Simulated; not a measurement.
# CuO2Cr, a composed functional: a self-consistent calculation at fixed positions

Program: an electronic-structure code (development build), plane waves with its own PAW datasets. The cell matches entry 8104066 of the Crystallography Open Database, at 0.966 times its volume per atom.

## Input

Lengths are in Å, energies in eV and positions fractional. Keys for the starting density, mixing and convergence are left out.

```yaml
crystal:
  lattice:
    - [1.46968641, 0.84852716, 5.63476998]
    - [-1.46968641, 0.84852716, 5.63476998]
    - [0.0, -1.69704443, 5.63476998]
  atoms:
    - { symbol: Cu, position: [0.0, 0.0, 0.0], spin: 1.0 }
    - { symbol: O, position: [0.10792, 0.10792, 0.10792] }
    - { symbol: O, position: [0.89208, 0.89208, 0.89208] }
    - { symbol: Cr, position: [0.5, 0.5, 0.5], spin: 3.0 }
kpoints:
  mp_grid: { grid: [4, 4, 4], shift: [0, 0, 0] }
magnetization:
  spin_polarized: true
scf:
  occupations: { method: fermi_dirac }
hamiltonian:
  pseudopotentials: { kind: paw }
  xc:
    exchange: hjs_pbesol
    correlation: pbesol
    exx: { coeff: 0.244, omega: 0.228 }
basis:
  ecutwfc: 420
```

## Result

The hybrid ran on the mesh above. Its free energy and density were then corrected to a 7×7×7 mesh, by adding the change that a PBEsol run showed between the two meshes.

- Free energy: -11081.1088 eV per cell, -2770.2772 eV per atom (its zero depends on the PAW datasets)
- Valence electrons: 45
- k-points at the start of the run: 13
- Spin: collinear
- Total spin moment of the cell: about 3.0 μB

Electrons near each atom are the smooth valence density's integral over a sphere (radii in Å: Cu 1.40, O 0.95, Cr 1.40). The spheres may overlap, only waves up to 11 Å⁻¹ are summed, and the values aren't ionic charges. The spin moments are the program's own, from other spheres that don't overlap.

| Atom | Electrons | Spin moment, μB |
|---|---|---|
| Cu 1 | 19.13 | 0.00 |
| O 2 | 5.83 | 0.00 |
| O 3 | 5.83 | 0.00 |
| Cr 4 | 14.30 | 2.45 |

Long-wave Fourier components of the smooth valence density, as its integral over the cell times exp(-iG·r), in electrons:

| h k l | d, Å | Re | Im |
|---|---|---|---|
| 1 1 1 | 5.635 | 0.31 | 0.00 |
| 2 2 2 | 2.817 | 17.9 | 0.00 |
| 0 0 1 | 2.517 | 11.3 | 0.00 |
| 1 0 0 | 2.517 | 11.3 | 0.00 |
| 0 1 0 | 2.517 | 11.3 | 0.00 |
| 1 0 1 | 2.437 | 22.7 | 0.00 |
| 1 1 0 | 2.437 | 22.7 | 0.00 |
| 0 1 1 | 2.437 | 22.7 | 0.00 |
| 1 1 2 | 2.180 | 13.3 | 0.00 |
| 2 1 1 | 2.180 | 13.3 | 0.00 |
| 1 2 1 | 2.180 | 13.3 | 0.00 |
| 2 1 2 | 2.034 | -1.14 | 0.00 |
| 2 2 1 | 2.034 | -1.14 | 0.00 |
| 1 2 2 | 2.034 | -1.14 | 0.00 |

This state isn't known to be the ground state.
